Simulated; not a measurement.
# Li2SnCu, r2SCAN: a self-consistent calculation at fixed positions

Program: an electronic-structure code (development build), plane waves with its own PAW datasets. The cell is strained, with displaced atoms. It was generated, and needn't be a real material.

## Input

Lengths are in Å, energies in eV and positions fractional. Keys for the starting density, mixing and convergence are left out.

```yaml
crystal:
  lattice:
    - [0.029197, 3.134676, 3.146569]
    - [3.076049, 0.066228, 3.109538]
    - [3.073303, 3.094899, 0.068974]
  atoms:
    - { symbol: Li, position: [0.495072, 0.492612, 0.505198] }
    - { symbol: Sn, position: [0.011043, 0.988202, 0.019411] }
    - { symbol: Cu, position: [0.724743, 0.759178, 0.755664] }
    - { symbol: Li, position: [0.25706, 0.232774, 0.283691] }
kpoints:
  mp_grid: { grid: [5, 5, 5], shift: [0.5, 0.5, 0.5] }
magnetization:
  spin_polarized: false
scf:
  occupations: { method: fermi_dirac, width: 0.0187 }
  lower_state_search: "off"
hamiltonian:
  pseudopotentials: { kind: paw }
  xc: r2scan
basis:
  ecutwfc: 500
```

## Result

- Free energy: -13081.3840 eV per cell, -3270.3460 eV per atom (its zero depends on the PAW datasets)
- Energy extrapolated to zero smearing: -13081.3837 eV per cell
- Valence electrons: 39
- k-points at the start of the run: 63
- Spin: not polarised

Electrons near each atom are the smooth valence density's integral over a sphere (radii in Å: Li 1.40, Sn 1.40, Cu 1.40). The spheres may overlap, only waves up to 11 Å⁻¹ are summed, and the values aren't ionic charges.

| Atom | Electrons |
|---|---|
| Li 1 | 2.84 |
| Sn 2 | 12.47 |
| Cu 3 | 18.62 |
| Li 4 | 2.98 |

Long-wave Fourier components of the smooth valence density, as the integral over the cell of the density times exp(-iG·r), in electrons:

| h k l | d, Å | Re | Im |
|---|---|---|---|
| 1 1 1 | 3.617 | 8.69 | -14.9 |
| 1 0 0 | 3.572 | 4.72 | 12.7 |
| 0 1 0 | 3.516 | 8.34 | 14.1 |
| 0 0 1 | 3.512 | 7.28 | 12.5 |
| 1 1 0 | 3.092 | -6.33 | -1.43 |
| 1 0 1 | 3.080 | -6.38 | -2.93 |
| 0 1 1 | 3.060 | -6.34 | 1.20 |
| 2 1 1 | 2.221 | 20.9 | 1.46 |
| 1 2 1 | 2.186 | 21.0 | -0.07 |
| 1 1 2 | 2.180 | 20.7 | -1.52 |
| 1 0 -1 | 2.164 | 20.6 | 2.98 |
| 1 -1 0 | 2.162 | 20.5 | 1.51 |
| 0 1 -1 | 2.146 | 20.5 | 1.44 |
| 2 2 1 | 1.887 | 1.40 | 8.51 |

This state isn't known to be the ground state.
